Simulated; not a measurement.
# Zn8SnSb7, PBE: a self-consistent calculation at fixed positions

Program: an electronic-structure code (development build), plane waves with its own PAW datasets. The cell is a crystal's, with a point defect. It was generated, and needn't be a real material.

## Input

Lengths are in Å, energies in eV and positions fractional. Keys for the starting density, mixing and convergence are left out.

```yaml
crystal:
  lattice:
    - [6.095105, 0.008337, 0.004193]
    - [0.010379, 7.594433, -0.004862]
    - [0.005472, -0.005097, 7.972071]
  atoms:
    - { symbol: Zn, position: [0.454388, 0.117453, 0.868689] }
    - { symbol: Zn, position: [0.052705, 0.885585, 0.362822] }
    - { symbol: Zn, position: [0.991269, 0.383604, 0.150704] }
    - { symbol: Zn, position: [0.547248, 0.599852, 0.626559] }
    - { symbol: Zn, position: [0.552705, 0.903226, 0.137664] }
    - { symbol: Zn, position: [0.981321, 0.093636, 0.650234] }
    - { symbol: Zn, position: [0.014336, 0.60576, 0.882985] }
    - { symbol: Zn, position: [0.439826, 0.366632, 0.375428] }
    - { symbol: Sn, position: [0.107444, 0.08886, 0.126391] }
    - { symbol: Sb, position: [0.335599, 0.915753, 0.642997] }
    - { symbol: Sb, position: [0.672593, 0.420736, 0.888627] }
    - { symbol: Sb, position: [0.834082, 0.573644, 0.392592] }
    - { symbol: Sb, position: [0.873794, 0.915682, 0.888616] }
    - { symbol: Sb, position: [0.620474, 0.074054, 0.40735] }
    - { symbol: Sb, position: [0.357467, 0.575338, 0.109231] }
    - { symbol: Sb, position: [0.144169, 0.404419, 0.612165] }
kpoints:
  mp_grid: { grid: [3, 3, 3], shift: [0.0, 0.5, 0.0] }
magnetization:
  spin_polarized: false
scf:
  occupations: { method: fermi_dirac }
  lower_state_search: "off"
hamiltonian:
  pseudopotentials: { kind: paw }
  xc: pbe
basis:
  ecutwfc: 420
```

## Result

- Free energy: -77965.8817 eV per cell, -4872.8676 eV per atom (its zero depends on the PAW datasets)
- Energy extrapolated to zero smearing: -77965.8150 eV per cell
- Valence electrons: 215
- k-points at the start of the run: 14
- Spin: not polarised

Electrons near each atom are the smooth valence density's integral over a sphere (radii in Å: Zn 1.40, Sn 1.40, Sb 1.40). The spheres may overlap, only waves up to 11 Å⁻¹ are summed, and the values aren't ionic charges.

| Atom | Electrons |
|---|---|
| Zn 1 | 11.23 |
| Zn 2 | 11.23 |
| Zn 3 | 11.46 |
| Zn 4 | 11.29 |
| Zn 5 | 11.18 |
| Zn 6 | 11.45 |
| Zn 7 | 11.40 |
| Zn 8 | 11.34 |
| Sn 9 | 12.45 |
| Sb 10 | 13.26 |
| Sb 11 | 13.23 |
| Sb 12 | 13.21 |
| Sb 13 | 13.30 |
| Sb 14 | 13.22 |
| Sb 15 | 13.15 |
| Sb 16 | 13.20 |

Long-wave Fourier components of the smooth valence density, as its integral over the cell times exp(-iG·r), in electrons:

| h k l | d, Å | Re | Im |
|---|---|---|---|
| 0 0 1 | 7.972 | -0.53 | 2.14 |
| 0 1 0 | 7.594 | 0.46 | -3.28 |
| 1 0 0 | 6.095 | 4.35 | -1.20 |
| 0 1 -1 | 5.502 | 0.74 | -0.30 |
| 0 1 1 | 5.495 | -1.68 | 4.48 |
| 1 0 1 | 4.845 | 4.43 | 3.69 |
| 1 0 -1 | 4.839 | 5.74 | 2.37 |
| 1 1 0 | 4.760 | -3.53 | -2.14 |
| 1 -1 0 | 4.747 | 5.10 | -3.81 |
| 1 1 1 | 4.087 | 3.44 | 5.19 |
| 1 1 -1 | 4.086 | -5.64 | -1.44 |
| 1 -1 1 | 4.082 | 1.85 | 4.36 |
| 1 -1 -1 | 4.075 | -11.8 | 3.38 |
| 0 0 2 | 3.986 | 2.66 | 0.89 |

This state isn't known to be the ground state.
